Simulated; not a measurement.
# S2Au4, Hartree-Fock: a self-consistent calculation at fixed positions

Program: an electronic-structure code (development build), plane waves with its own PAW datasets. The cell is strained, with displaced atoms. It was generated, and needn't be a real material.

## Input

Lengths are in Å, energies in eV and positions fractional. Keys for the starting density, mixing and convergence are left out.

```yaml
crystal:
  lattice:
    - [5.044378, -0.005486, -0.051936]
    - [-0.005486, 4.957197, 0.096998]
    - [-0.051936, 0.096998, 5.109295]
  atoms:
    - { symbol: S, position: [0.99592, 0.987775, 0.001491] }
    - { symbol: S, position: [0.516007, 0.487417, 0.500081] }
    - { symbol: Au, position: [0.250697, 0.247128, 0.250265] }
    - { symbol: Au, position: [0.262118, 0.754475, 0.756687] }
    - { symbol: Au, position: [0.746991, 0.746172, 0.24456] }
    - { symbol: Au, position: [0.762664, 0.249796, 0.761404] }
kpoints:
  mp_grid: { grid: [2, 2, 2], shift: [0, 0, 0] }
magnetization:
  spin_polarized: false
scf:
  occupations: { method: methfessel_paxton, width: 0.025 }
hamiltonian:
  pseudopotentials: { kind: paw }
  xc: hf
basis:
  ecutwfc: 420
```

## Result

The hybrid ran on the mesh above. Its free energy and density were then corrected to a 4×4×4 mesh, by adding the change that a PBE run showed between the two meshes.

- Free energy: -53847.7420 eV per cell, -8974.6237 eV per atom (its zero depends on the PAW datasets)
- Valence electrons: 88
- k-points at the start of the run: 8
- Spin: not polarised

Electrons near each atom are the smooth valence density's integral over a sphere (radii in Å: S 1.32, Au 1.40). The spheres may overlap, only waves up to 11 Å⁻¹ are summed, and the values aren't ionic charges.

| Atom | Electrons |
|---|---|
| S 1 | 6.42 |
| S 2 | 6.26 |
| Au 3 | 18.16 |
| Au 4 | 18.09 |
| Au 5 | 18.34 |
| Au 6 | 18.40 |

Long-wave Fourier components of the smooth valence density, as the integral over the cell of the density times exp(-iG·r), in electrons:

| h k l | d, Å | Re | Im |
|---|---|---|---|
| 0 0 1 | 5.106 | 2.31 | -0.09 |
| 1 0 0 | 5.044 | -0.28 | 0.54 |
| 0 1 0 | 4.955 | 0.37 | -0.01 |
| 0 1 1 | 3.626 | 6.69 | 1.06 |
| 1 0 -1 | 3.625 | 6.72 | 0.30 |
| 1 0 1 | 3.552 | 6.60 | 0.95 |
| 1 -1 0 | 3.537 | 6.53 | 0.59 |
| 1 1 0 | 3.532 | 6.41 | -2.90 |
| 0 1 -1 | 3.489 | 6.45 | 0.15 |
| 1 -1 -1 | 2.966 | 0.93 | 47.1 |
| 1 1 1 | 2.922 | 2.35 | 46.2 |
| 1 1 -1 | 2.887 | -0.51 | -45.3 |
| 1 -1 1 | 2.852 | -2.67 | -44.7 |
| 0 0 2 | 2.553 | -36.3 | 1.59 |

This state isn't known to be the ground state.
